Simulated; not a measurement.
# Ba3Bi3Na3, a composed functional: a self-consistent calculation at fixed positions

Program: an electronic-structure code (development build), plane waves with its own PAW datasets. The cell is strained, with displaced atoms. It was generated, and needn't be a real material.

## Input

Lengths are in Å, energies in eV and positions fractional. Keys for the starting density, mixing and convergence are left out.

```yaml
crystal:
  lattice:
    - [4.097394, 7.32111, -0.116866]
    - [-4.440087, 7.518964, -0.147612]
    - [0.01822, -0.090487, 5.136046]
  atoms:
    - { symbol: Ba, position: [0.413985, 0.584572, 0.991095] }
    - { symbol: Ba, position: [0.574127, 0.00379, 0.036696] }
    - { symbol: Ba, position: [0.99794, 0.419863, 0.019899] }
    - { symbol: Bi, position: [0.992042, 0.010538, 0.972482] }
    - { symbol: Na, position: [0.250405, 0.97204, 0.528255] }
    - { symbol: Na, position: [0.994139, 0.758555, 0.492691] }
    - { symbol: Na, position: [0.747572, 0.231162, 0.492421] }
    - { symbol: Bi, position: [0.676411, 0.643552, 0.506121] }
    - { symbol: Bi, position: [0.273589, 0.354458, 0.509878] }
kpoints:
  mp_grid: { grid: [3, 3, 4], shift: [0.0, 0.5, 0.0] }
magnetization:
  spin_polarized: false
scf:
  occupations: { method: fermi_dirac }
  lower_state_search: "off"
hamiltonian:
  pseudopotentials: { kind: paw }
  xc: { exchange: r2scan, correlation: pbe }
basis:
  ecutwfc: 500
```

## Result

- Free energy: -59593.4104 eV per cell, -6621.4900 eV per atom (its zero depends on the PAW datasets)
- Energy extrapolated to zero smearing: -59593.4102 eV per cell
- Valence electrons: 102
- k-points at the start of the run: 19
- Spin: not polarised

Electrons near each atom are the smooth valence density's integral over a sphere (radii in Å: Ba 1.40, Bi 1.40, Na 1.40). The spheres may overlap, only waves up to 11 Å⁻¹ are summed, and the values aren't ionic charges.

| Atom | Electrons |
|---|---|
| Ba 1 | 7.35 |
| Ba 2 | 7.33 |
| Ba 3 | 7.40 |
| Bi 4 | 12.96 |
| Na 5 | 8.27 |
| Na 6 | 8.27 |
| Na 7 | 8.25 |
| Bi 8 | 12.99 |
| Bi 9 | 13.01 |

Long-wave Fourier components of the smooth valence density, as the integral over the cell of the density times exp(-iG·r), in electrons:

| h k l | d, Å | Re | Im |
|---|---|---|---|
| 0 1 0 | 7.545 | 0.49 | 0.49 |
| 1 1 0 | 7.411 | 2.18 | -1.63 |
| 1 0 0 | 7.250 | 7.66 | -0.72 |
| 0 0 1 | 5.133 | -16.3 | 2.02 |
| 1 2 0 | 4.363 | 22.9 | -0.60 |
| 1 1 -1 | 4.291 | 8.24 | -2.62 |
| 0 1 -1 | 4.291 | 11.8 | -3.46 |
| 1 -1 0 | 4.265 | 15.7 | 0.11 |
| 1 0 -1 | 4.214 | 3.17 | -0.58 |
| 0 1 1 | 4.199 | 10.7 | -0.42 |
| 2 1 0 | 4.192 | 15.5 | 10.4 |
| 1 0 1 | 4.166 | 8.25 | 2.19 |
| 1 1 1 | 4.152 | 11.6 | 3.51 |
| 0 2 0 | 3.773 | 7.22 | -0.11 |

This state isn't known to be the ground state.
